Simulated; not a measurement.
# S16Lu8Cd4, LDA: a self-consistent calculation at fixed positions

Program: an electronic-structure code (development build), plane waves with its own PAW datasets. The cell is a slab in vacuum. It was generated, and needn't be a real material.

## Input

Lengths are in Å, energies in eV and positions fractional. Keys for the starting density, mixing and convergence are left out.

```yaml
crystal:
  lattice:
    - [10.842401, 0.0, 0.0]
    - [-0.448453, -7.714671, 0.0]
    - [0.0, 0.0, 17.90521]
  atoms:
    - { symbol: S, position: [0.485419, 0.889792, 0.044909] }
    - { symbol: S, position: [0.97806, 0.364164, 0.249438] }
    - { symbol: S, position: [0.228656, 0.128176, 0.156646] }
    - { symbol: S, position: [0.730783, 0.60944, 0.364547] }
    - { symbol: S, position: [0.242545, 0.613991, 0.156157] }
    - { symbol: S, position: [0.7305, 0.100263, 0.359166] }
    - { symbol: S, position: [0.990209, 0.404769, 0.053005] }
    - { symbol: S, position: [0.464517, 0.869209, 0.252143] }
    - { symbol: S, position: [0.734245, 0.127381, 0.144188] }
    - { symbol: S, position: [0.220359, 0.608243, 0.346416] }
    - { symbol: S, position: [0.997788, 0.890922, 0.044169] }
    - { symbol: S, position: [0.474981, 0.360533, 0.244804] }
    - { symbol: S, position: [0.488421, 0.358291, 0.04607] }
    - { symbol: S, position: [0.980499, 0.87081, 0.249028] }
    - { symbol: S, position: [0.725324, 0.602791, 0.144793] }
    - { symbol: S, position: [0.221725, 0.128957, 0.356829] }
    - { symbol: Lu, position: [0.755314, 0.363419, 0.057556] }
    - { symbol: Lu, position: [0.238327, 0.859356, 0.254968] }
    - { symbol: Lu, position: [0.979203, 0.623091, 0.143917] }
    - { symbol: Lu, position: [0.48226, 0.117466, 0.359266] }
    - { symbol: Lu, position: [0.492828, 0.121339, 0.148619] }
    - { symbol: Lu, position: [0.981388, 0.627813, 0.356519] }
    - { symbol: Lu, position: [0.747029, 0.872793, 0.045517] }
    - { symbol: Lu, position: [0.234496, 0.379072, 0.257281] }
    - { symbol: Cd, position: [0.112346, 0.127917, 0.058395] }
    - { symbol: Cd, position: [0.606729, 0.630152, 0.252041] }
    - { symbol: Cd, position: [0.366619, 0.616863, 0.042252] }
    - { symbol: Cd, position: [0.860491, 0.138237, 0.25534] }
kpoints:
  mp_grid: { grid: [2, 3, 1], shift: [0.0, 0.5, 0.0] }
magnetization:
  spin_polarized: false
scf:
  occupations: { method: fermi_dirac, width: 0.0197 }
  lower_state_search: "off"
hamiltonian:
  pseudopotentials: { kind: paw }
  xc: lda
basis:
  ecutwfc: 420
```

## Result

- Free energy: -162356.4392 eV per cell, -5798.4443 eV per atom (its zero depends on the PAW datasets)
- Energy extrapolated to zero smearing: -162356.4320 eV per cell
- Valence electrons: 376
- k-points at the start of the run: 4
- Spin: not polarised

Electrons near each atom are the smooth valence density's integral over a sphere (radii in Å: S 1.32, Lu 1.40, Cd 1.40). The spheres may overlap, only waves up to 11 Å⁻¹ are summed, and the values aren't ionic charges.

| Atom | Electrons |
|---|---|
| S 1 | 5.33 |
| S 2 | 5.61 |
| S 3 | 5.56 |
| S 4 | 5.19 |
| S 5 | 5.44 |
| S 6 | 5.25 |
| S 7 | 5.46 |
| S 8 | 5.47 |
| S 9 | 5.54 |
| S 10 | 5.49 |
| S 11 | 5.48 |
| S 12 | 5.44 |
| S 13 | 5.29 |
| S 14 | 5.36 |
| S 15 | 5.49 |
| S 16 | 5.26 |
| Lu 17 | 23.07 |
| Lu 18 | 23.05 |
| Lu 19 | 23.01 |
| Lu 20 | 22.72 |
| Lu 21 | 23.00 |
| Lu 22 | 22.77 |
| Lu 23 | 22.75 |
| Lu 24 | 23.10 |
| Cd 25 | 19.15 |
| Cd 26 | 18.95 |
| Cd 27 | 18.78 |
| Cd 28 | 19.23 |

Long-wave Fourier components of the smooth valence density, as its integral over the cell times exp(-iG·r), in electrons:

| h k l | d, Å | Re | Im |
|---|---|---|---|
| 0 0 1 | 17.905 | 102 | -262 |
| 1 0 0 | 10.824 | 3.64 | 1.05 |
| 1 0 1 | 9.263 | -12.6 | 17.6 |
| 1 0 -1 | 9.263 | 14.9 | 24.9 |
| 0 0 2 | 8.953 | -55.5 | -56.7 |
| 0 1 0 | 7.715 | -1.80 | -1.34 |
| 0 1 1 | 7.085 | -3.51 | 1.03 |
| 0 1 -1 | 7.085 | 1.27 | -3.51 |
| 1 0 2 | 6.899 | 14.8 | 35.7 |
| 1 0 -2 | 6.899 | -17.8 | 40.3 |
| 1 -1 0 | 6.462 | -29.8 | -25.2 |
| 1 1 0 | 6.117 | -30.5 | 23.7 |
| 1 -1 1 | 6.078 | -12.5 | 47.7 |
| 1 -1 -1 | 6.078 | 39.2 | -9.48 |

This state isn't known to be the ground state.
